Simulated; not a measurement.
# Cl6Ti2Hg2, a composed functional: a self-consistent calculation at fixed positions

Program: an electronic-structure code (development build), plane waves with its own PAW datasets. The cell is a known structure type with other elements put in, then strained and with its atoms displaced. It was generated, and needn't be a real material.

## Input

Lengths are in Å, energies in eV and positions fractional. Keys for the starting density, mixing and convergence are left out.

```yaml
crystal:
  lattice:
    - [3.528781, 6.081528, -0.030525]
    - [-3.41578, 6.016287, 0.159189]
    - [-0.157525, 0.06168, 5.628035]
  atoms:
    - { symbol: Cl, position: [0.169768, 0.162483, 0.250417] }
    - { symbol: Cl, position: [0.832593, 0.327518, 0.749703] }
    - { symbol: Cl, position: [0.675709, 0.163162, 0.253841] }
    - { symbol: Cl, position: [0.84313, 0.830863, 0.742409] }
    - { symbol: Cl, position: [0.164671, 0.669899, 0.253176] }
    - { symbol: Cl, position: [0.323883, 0.833794, 0.75453] }
    - { symbol: Ti, position: [5.3e-05, 0.994861, 0.998777] }
    - { symbol: Ti, position: [0.002322, 0.997837, 0.498341] }
    - { symbol: Hg, position: [0.322332, 0.333823, 0.754157] }
    - { symbol: Hg, position: [0.661188, 0.666462, 0.246497] }
kpoints:
  mp_grid: { grid: [3, 3, 3], shift: [0.5, 0.0, 0.0] }
magnetization:
  spin_polarized: false
scf:
  occupations: { method: fermi_dirac }
  lower_state_search: "off"
hamiltonian:
  pseudopotentials: { kind: paw }
  xc: { exchange: r2scan, correlation: pbesol }
basis:
  ecutwfc: 500
```

## Result

- Free energy: -39233.3484 eV per cell, -3923.3348 eV per atom (its zero depends on the PAW datasets)
- Energy extrapolated to zero smearing: -39233.3357 eV per cell
- Valence electrons: 106
- k-points at the start of the run: 14
- Spin: not polarised

Electrons near each atom are the smooth valence density's integral over a sphere (radii in Å: Cl 1.28, Ti 1.40, Hg 1.40). The spheres may overlap, only waves up to 11 Å⁻¹ are summed, and the values aren't ionic charges.

| Atom | Electrons |
|---|---|
| Cl 1 | 6.27 |
| Cl 2 | 6.28 |
| Cl 3 | 6.28 |
| Cl 4 | 6.29 |
| Cl 5 | 6.30 |
| Cl 6 | 6.29 |
| Ti 7 | 10.96 |
| Ti 8 | 10.99 |
| Hg 9 | 18.53 |
| Hg 10 | 18.53 |

Long-wave Fourier components of the smooth valence density, as its integral over the cell times exp(-iG·r), in electrons:

| h k l | d, Å | Re | Im |
|---|---|---|---|
| 1 0 0 | 6.068 | 10.1 | -1.24 |
| 1 1 0 | 6.047 | 9.17 | -0.33 |
| 0 1 0 | 5.966 | 9.00 | 0.60 |
| 0 0 1 | 5.621 | 0.44 | -0.04 |
| 0 1 1 | 4.217 | 18.3 | -0.18 |
| 1 0 -1 | 4.203 | -19.7 | -1.95 |
| 1 1 1 | 4.164 | -19.0 | -1.13 |
| 1 1 -1 | 4.072 | 18.2 | 0.79 |
| 1 0 1 | 4.049 | 18.4 | 1.34 |
| 0 1 -1 | 3.976 | -18.8 | 0.29 |
| 2 1 0 | 3.515 | 35.8 | 3.64 |
| 1 -1 0 | 3.468 | 35.6 | 0.53 |
| 1 2 0 | 3.456 | 35.5 | 1.97 |
| 2 0 0 | 3.034 | -9.72 | -1.42 |

This state isn't known to be the ground state.
